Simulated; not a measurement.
# Sc2Rh2, LC-ωPBE: a self-consistent calculation at fixed positions

Program: an electronic-structure code (development build), plane waves with its own PAW datasets. The system is an isolated atom, molecule or cluster in a periodic box.

## Input

Lengths are in Å, energies in eV and positions fractional. Keys for the starting density, mixing and convergence are left out.

```yaml
crystal:
  lattice:
    - [10.883566, 0.0, 0.0]
    - [0.0, 10.767805, 0.0]
    - [0.0, 0.0, 13.760244]
  atoms:
    - { symbol: Sc, position: [0.563773809, 0.402044857, 0.44767946] }
    - { symbol: Rh, position: [0.602231425, 0.597955143, 0.573371035] }
    - { symbol: Rh, position: [0.397768575, 0.489239836, 0.31461219] }
    - { symbol: Sc, position: [0.502541558, 0.403405877, 0.68538781] }
kpoints:
  mp_grid: { grid: [1, 1, 1], shift: [0, 0, 0] }
magnetization:
  spin_polarized: false
scf:
  occupations: { method: fermi_dirac, width: 0.0649 }
hamiltonian:
  pseudopotentials: { kind: paw }
  xc: lc_wpbe
basis:
  ecutwfc: 420
```

## Result

- Free energy: -17060.4062 eV per cell, -4265.1015 eV per atom (its zero depends on the PAW datasets)
- Valence electrons: 56
- k-points at the start of the run: 1
- Spin: not polarised

Electrons near each atom are the smooth valence density's integral over a sphere (radii in Å: Sc 1.40, Rh 1.40). The spheres may overlap, only waves up to 11 Å⁻¹ are summed, and the values aren't ionic charges.

| Atom | Electrons |
|---|---|
| Sc 1 | 9.20 |
| Rh 2 | 16.02 |
| Rh 3 | 15.97 |
| Sc 4 | 9.19 |

Long-wave Fourier components of the smooth valence density, as its integral over the cell times exp(-iG·r), in electrons:

| h k l | d, Å | Re | Im |
|---|---|---|---|
| 0 0 1 | 13.760 | -35.8 | -1.59 |
| 1 0 0 | 10.884 | -46.1 | 4.18 |
| 0 1 0 | 10.768 | -46.8 | -3.19 |
| 1 0 1 | 8.536 | 17.2 | -8.50 |
| 1 0 -1 | 8.536 | 41.4 | -8.44 |
| 0 1 1 | 8.480 | 27.5 | 3.69 |
| 0 1 -1 | 8.480 | 31.0 | -4.27 |
| 1 1 0 | 7.655 | 34.6 | 2.40 |
| 1 -1 0 | 7.655 | 42.4 | -5.80 |
| 0 0 2 | 6.880 | 0.01 | -2.50 |
| 1 1 1 | 6.689 | -9.09 | 1.06 |
| 1 1 -1 | 6.689 | -32.7 | 9.68 |
| 1 -1 1 | 6.689 | -16.6 | 7.00 |
| 1 -1 -1 | 6.689 | -37.4 | 6.71 |

This state isn't known to be the ground state.
